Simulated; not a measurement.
# PbGeSe4Li2, r2SCAN: a self-consistent calculation at fixed positions

Program: an electronic-structure code (development build), plane waves with its own PAW datasets. The cell is a known structure type with other elements put in, then strained and with its atoms displaced. It was generated, and needn't be a real material.

## Input

Lengths are in Å, energies in eV and positions fractional. Keys for the starting density, mixing and convergence are left out.

```yaml
crystal:
  lattice:
    - [-3.441373, 3.369014, 4.127789]
    - [3.375722, -3.385468, 4.086439]
    - [3.475609, 3.419704, -4.141618]
  atoms:
    - { symbol: Pb, position: [0.960052, 0.979349, 0.936251] }
    - { symbol: Ge, position: [0.49787, 0.492722, 0.993929] }
    - { symbol: Se, position: [0.442829, 0.464268, 0.613611] }
    - { symbol: Se, position: [0.547505, 0.109185, 0.97672] }
    - { symbol: Se, position: [0.818749, 0.797784, 0.320127] }
    - { symbol: Se, position: [0.145724, 0.538962, 0.035389] }
    - { symbol: Li, position: [0.746075, 0.214583, 0.515353] }
    - { symbol: Li, position: [0.197498, 0.732797, 0.484183] }
kpoints:
  mp_grid: { grid: [4, 4, 4], shift: [0.5, 0.5, 0.5] }
magnetization:
  spin_polarized: false
scf:
  occupations: { method: fermi_dirac }
  lower_state_search: "off"
hamiltonian:
  pseudopotentials: { kind: paw }
  xc: r2scan
total_charge: 2
basis:
  ecutwfc: 500
```

## Result

- Free energy: -38563.0247 eV per cell, -4820.3781 eV per atom (its zero depends on the PAW datasets)
- Energy extrapolated to zero smearing: -38562.9139 eV per cell
- Valence electrons: 96
- k-points at the start of the run: 32
- Spin: not polarised

Electrons near each atom are the smooth valence density's integral over a sphere (radii in Å: Pb 1.40, Ge 1.40, Se 1.40, Li 1.40). The spheres may overlap, only waves up to 11 Å⁻¹ are summed, and the values aren't ionic charges.

| Atom | Electrons |
|---|---|
| Pb 1 | 11.64 |
| Ge 2 | 13.58 |
| Se 3 | 14.91 |
| Se 4 | 14.81 |
| Se 5 | 15.30 |
| Se 6 | 14.84 |
| Li 7 | 2.43 |
| Li 8 | 2.82 |

Long-wave Fourier components of the smooth valence density, as its integral over the cell times exp(-iG·r), in electrons:

| h k l | d, Å | Re | Im |
|---|---|---|---|
| 1 0 -1 | 5.303 | -10.6 | 7.85 |
| 0 1 -1 | 5.243 | -12.3 | -3.85 |
| 1 0 0 | 5.223 | -12.7 | 3.42 |
| 0 1 0 | 5.220 | -13.1 | 5.69 |
| 0 0 1 | 4.846 | 27.4 | 0.09 |
| 1 -1 0 | 4.798 | 21.2 | 4.17 |
| 1 1 -1 | 4.107 | -3.58 | -4.07 |
| 1 -1 -1 | 3.425 | -11.2 | 1.70 |
| 1 -1 1 | 3.394 | -12.4 | 3.98 |
| 1 1 -2 | 3.155 | 15.2 | 27.8 |
| 2 0 -1 | 3.133 | 22.6 | -38.1 |
| 1 1 0 | 3.111 | 10.8 | 37.6 |
| 0 2 -1 | 3.107 | 26.0 | -34.7 |
| 1 0 -2 | 2.891 | 4.14 | -22.1 |

This state isn't known to be the ground state.
